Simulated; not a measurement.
# Cs2Ga14, r2SCAN: a self-consistent calculation at fixed positions

Program: an electronic-structure code (development build), plane waves with its own PAW datasets. The cell is a known structure type with other elements put in, at an estimated volume, with no exact symmetry. It was generated, and needn't be a real material.

## Input

Lengths are in Å, energies in eV and positions fractional. Keys for the starting density, mixing and convergence are left out.

```yaml
crystal:
  lattice:
    - [6.72300507, -0.03009434, 0.01254858]
    - [-3.38756535, 5.86108122, 0.02216244]
    - [-3.35209035, 2.01108115, 9.72524724]
  atoms:
    - { symbol: Cs, position: [0.1712, 0.795997, 0.586746] }
    - { symbol: Cs, position: [0.813103, 0.19274, 0.423191] }
    - { symbol: Ga, position: [0.179473, 0.802127, 0.956939] }
    - { symbol: Ga, position: [0.175165, 0.389386, 0.934245] }
    - { symbol: Ga, position: [0.564509, 0.763599, 0.988642] }
    - { symbol: Ga, position: [0.866438, 0.221555, 0.042496] }
    - { symbol: Ga, position: [0.424542, 0.146934, 0.071025] }
    - { symbol: Ga, position: [0.809819, 0.570379, 0.051131] }
    - { symbol: Ga, position: [0.429501, 0.539482, 0.401964] }
    - { symbol: Ga, position: [0.528937, 0.434911, 0.655432] }
    - { symbol: Ga, position: [0.231552, 0.765159, 0.211933] }
    - { symbol: Ga, position: [0.236612, 0.240353, 0.223219] }
    - { symbol: Ga, position: [0.713884, 0.722048, 0.222241] }
    - { symbol: Ga, position: [0.794935, 0.223255, 0.767075] }
    - { symbol: Ga, position: [0.184722, 0.231548, 0.775143] }
    - { symbol: Ga, position: [0.767015, 0.753085, 0.766706] }
kpoints:
  mp_grid: { grid: [3, 3, 2], shift: [0.5, 0.5, 0.0] }
magnetization:
  spin_polarized: false
scf:
  occupations: { method: fermi_dirac, width: 0.0106 }
  lower_state_search: "off"
hamiltonian:
  pseudopotentials: { kind: paw }
  xc: r2scan
basis:
  ecutwfc: 500
```

## Result

- Free energy: -64435.3407 eV per cell, -4027.2088 eV per atom (its zero depends on the PAW datasets)
- Energy extrapolated to zero smearing: -64435.3397 eV per cell
- Valence electrons: 200
- k-points at the start of the run: 10
- Spin: not polarised

Electrons near each atom are the smooth valence density's integral over a sphere (radii in Å: Cs 1.40, Ga 1.40). The spheres may overlap, only waves up to 11 Å⁻¹ are summed, and the values aren't ionic charges.

| Atom | Electrons |
|---|---|
| Cs 1 | 6.68 |
| Cs 2 | 6.69 |
| Ga 3 | 12.12 |
| Ga 4 | 12.38 |
| Ga 5 | 12.19 |
| Ga 6 | 12.12 |
| Ga 7 | 12.10 |
| Ga 8 | 12.20 |
| Ga 9 | 11.99 |
| Ga 10 | 12.15 |
| Ga 11 | 12.06 |
| Ga 12 | 11.86 |
| Ga 13 | 11.94 |
| Ga 14 | 12.03 |
| Ga 15 | 12.13 |
| Ga 16 | 11.91 |

Long-wave Fourier components of the smooth valence density, as its integral over the cell times exp(-iG·r), in electrons:

| h k l | d, Å | Re | Im |
|---|---|---|---|
| 0 0 1 | 9.722 | 51.8 | 0.59 |
| 1 -1 -1 | 5.738 | -7.40 | -5.23 |
| 0 1 0 | 5.721 | -20.1 | -2.18 |
| 1 0 0 | 5.703 | -6.34 | -4.42 |
| 0 1 1 | 5.444 | 22.4 | 0.47 |
| 1 -1 0 | 5.427 | 22.9 | 6.92 |
| 1 0 -1 | 5.379 | 24.9 | -10.5 |
| 0 0 2 | 4.861 | -4.43 | -10.0 |
| 1 -1 -2 | 4.567 | 2.46 | -0.98 |
| 1 0 1 | 4.560 | 0.07 | 8.72 |
| 0 1 -1 | 4.539 | -8.46 | 3.21 |
| 0 1 2 | 4.149 | -5.99 | 2.43 |
| 1 -1 1 | 4.128 | -16.3 | 3.39 |
| 1 0 -2 | 4.098 | -14.0 | -9.90 |

This state isn't known to be the ground state.
